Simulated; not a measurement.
# Cs2Lu2Cd2Te5, r2SCAN: a self-consistent calculation at fixed positions

Program: an electronic-structure code (development build), plane waves with its own PAW datasets. The cell is a crystal's, with a point defect. It was generated, and needn't be a real material.

## Input

Lengths are in Å, energies in eV and positions fractional. Keys for the starting density, mixing and convergence are left out.

```yaml
crystal:
  lattice:
    - [4.32863, -0.007492, 0.030253]
    - [2.178511, -8.465158, 0.069266]
    - [-0.079459, 0.075045, -11.178936]
  atoms:
    - { symbol: Cs, position: [0.738584, 0.492001, 0.249512] }
    - { symbol: Cs, position: [0.238056, 0.491938, 0.750651] }
    - { symbol: Lu, position: [0.016409, 0.996469, 0.498568] }
    - { symbol: Lu, position: [0.993065, 0.005313, 0.99605] }
    - { symbol: Cd, position: [0.461177, 0.085717, 0.244674] }
    - { symbol: Cd, position: [0.528211, 0.926803, 0.748943] }
    - { symbol: Te, position: [0.622651, 0.757869, 0.959516] }
    - { symbol: Te, position: [0.623169, 0.762073, 0.540701] }
    - { symbol: Te, position: [0.354135, 0.249359, 0.040333] }
    - { symbol: Te, position: [0.065018, 0.870677, 0.251858] }
    - { symbol: Te, position: [0.935552, 0.130941, 0.750878] }
kpoints:
  mp_grid: { grid: [4, 2, 2], shift: [0.0, 0.0, 0.0] }
magnetization:
  spin_polarized: false
scf:
  occupations: { method: gaussian, width: 0.0456 }
  lower_state_search: "off"
hamiltonian:
  pseudopotentials: { kind: paw }
  xc: r2scan
basis:
  ecutwfc: 500
```

## Result

- Free energy: -92380.8795 eV per cell, -8398.2618 eV per atom (its zero depends on the PAW datasets)
- Energy extrapolated to zero smearing: -92380.8795 eV per cell
- Valence electrons: 188
- k-points at the start of the run: 12
- Spin: not polarised

Electrons near each atom are the smooth valence density's integral over a sphere (radii in Å: Cs 1.40, Lu 1.40, Cd 1.40, Te 1.40). The spheres may overlap, only waves up to 11 Å⁻¹ are summed, and the values aren't ionic charges.

| Atom | Electrons |
|---|---|
| Cs 1 | 6.68 |
| Cs 2 | 6.69 |
| Lu 3 | 22.72 |
| Lu 4 | 22.78 |
| Cd 5 | 18.78 |
| Cd 6 | 18.86 |
| Te 7 | 14.23 |
| Te 8 | 14.25 |
| Te 9 | 14.26 |
| Te 10 | 14.26 |
| Te 11 | 14.30 |

Long-wave Fourier components of the smooth valence density, as its integral over the cell times exp(-iG·r), in electrons:

| h k l | d, Å | Re | Im |
|---|---|---|---|
| 0 0 1 | 11.177 | 15.3 | 4.17 |
| 0 1 0 | 8.461 | 87.0 | 12.3 |
| 0 1 -1 | 6.789 | 7.42 | -16.8 |
| 0 1 1 | 6.704 | -7.58 | -14.2 |
| 0 0 2 | 5.589 | 4.57 | -5.89 |
| 0 1 -2 | 4.691 | 13.9 | 12.0 |
| 0 1 2 | 4.635 | 0.75 | 12.9 |
| 0 2 0 | 4.230 | 29.6 | 2.04 |
| 1 1 0 | 4.197 | 3.70 | -10.1 |
| 1 0 0 | 4.190 | 5.94 | 4.81 |
| 0 2 -1 | 3.974 | -7.24 | -2.85 |
| 1 1 -1 | 3.951 | -23.7 | 11.2 |
| 0 2 1 | 3.939 | -14.8 | -4.25 |
| 1 0 -1 | 3.937 | 5.94 | -4.46 |

This state isn't known to be the ground state.
